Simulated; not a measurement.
# Te3InBr, r2SCAN: a self-consistent calculation at fixed positions

Program: an electronic-structure code (development build), plane waves with its own PAW datasets. The system is an isolated atom, molecule or cluster in a periodic box.

## Input

Lengths are in Å, energies in eV and positions fractional. Keys for the starting density, mixing and convergence are left out.

```yaml
crystal:
  lattice:
    - [16.248367, 0.0, 0.0]
    - [0.0, 16.248367, 0.0]
    - [0.0, 0.0, 16.248367]
  atoms:
    - { symbol: Te, position: [0.357608524, 0.469901151, 0.575645141] }
    - { symbol: Te, position: [0.469558592, 0.574501232, 0.361595507] }
    - { symbol: Te, position: [0.568736305, 0.355121869, 0.525471906] }
    - { symbol: In, position: [0.5, 0.5, 0.5] }
    - { symbol: Br, position: [0.5792239, 0.586874228, 0.586390432] }
kpoints:
  mp_grid: { grid: [1, 1, 1], shift: [0.0, 0.0, 0.0] }
magnetization:
  spin_polarized: false
scf:
  occupations: { method: methfessel_paxton, width: 0.0576 }
  lower_state_search: "off"
hamiltonian:
  pseudopotentials: { kind: paw }
  xc: r2scan
basis:
  ecutwfc: 500
```

## Result

- Free energy: -29385.1489 eV per cell, -5877.0298 eV per atom (its zero depends on the PAW datasets)
- Energy extrapolated to zero smearing: -29385.1419 eV per cell
- Valence electrons: 68
- k-points at the start of the run: 1
- Spin: not polarised

Electrons near each atom are the smooth valence density's integral over a sphere (radii in Å: Te 1.40, In 1.40, Br 1.40). The spheres may overlap, only waves up to 11 Å⁻¹ are summed, and the values aren't ionic charges.

| Atom | Electrons |
|---|---|
| Te 1 | 13.93 |
| Te 2 | 13.98 |
| Te 3 | 13.94 |
| In 4 | 11.73 |
| Br 5 | 6.16 |

Long-wave Fourier components of the smooth valence density, as its integral over the cell times exp(-iG·r), in electrons:

| h k l | d, Å | Re | Im |
|---|---|---|---|
| 0 0 1 | 16.248 | -57.9 | 1.27 |
| 0 1 0 | 16.248 | -57.4 | -4.61 |
| 1 0 0 | 16.248 | -58.0 | -5.31 |
| 0 1 1 | 11.489 | 55.3 | 6.11 |
| 0 1 -1 | 11.489 | 41.9 | 7.91 |
| 1 0 1 | 11.489 | 49.8 | 5.24 |
| 1 0 -1 | 11.489 | 48.8 | 1.61 |
| 1 1 0 | 11.489 | 51.1 | 10.5 |
| 1 -1 0 | 11.489 | 46.3 | 4.70 |
| 1 1 1 | 9.381 | -50.6 | -15.0 |
| 1 1 -1 | 9.381 | -36.1 | -7.08 |
| 1 -1 1 | 9.381 | -34.0 | -0.34 |
| 1 -1 -1 | 9.381 | -43.5 | -0.52 |
| 0 0 2 | 8.124 | 34.6 | -7.64 |

This state isn't known to be the ground state.
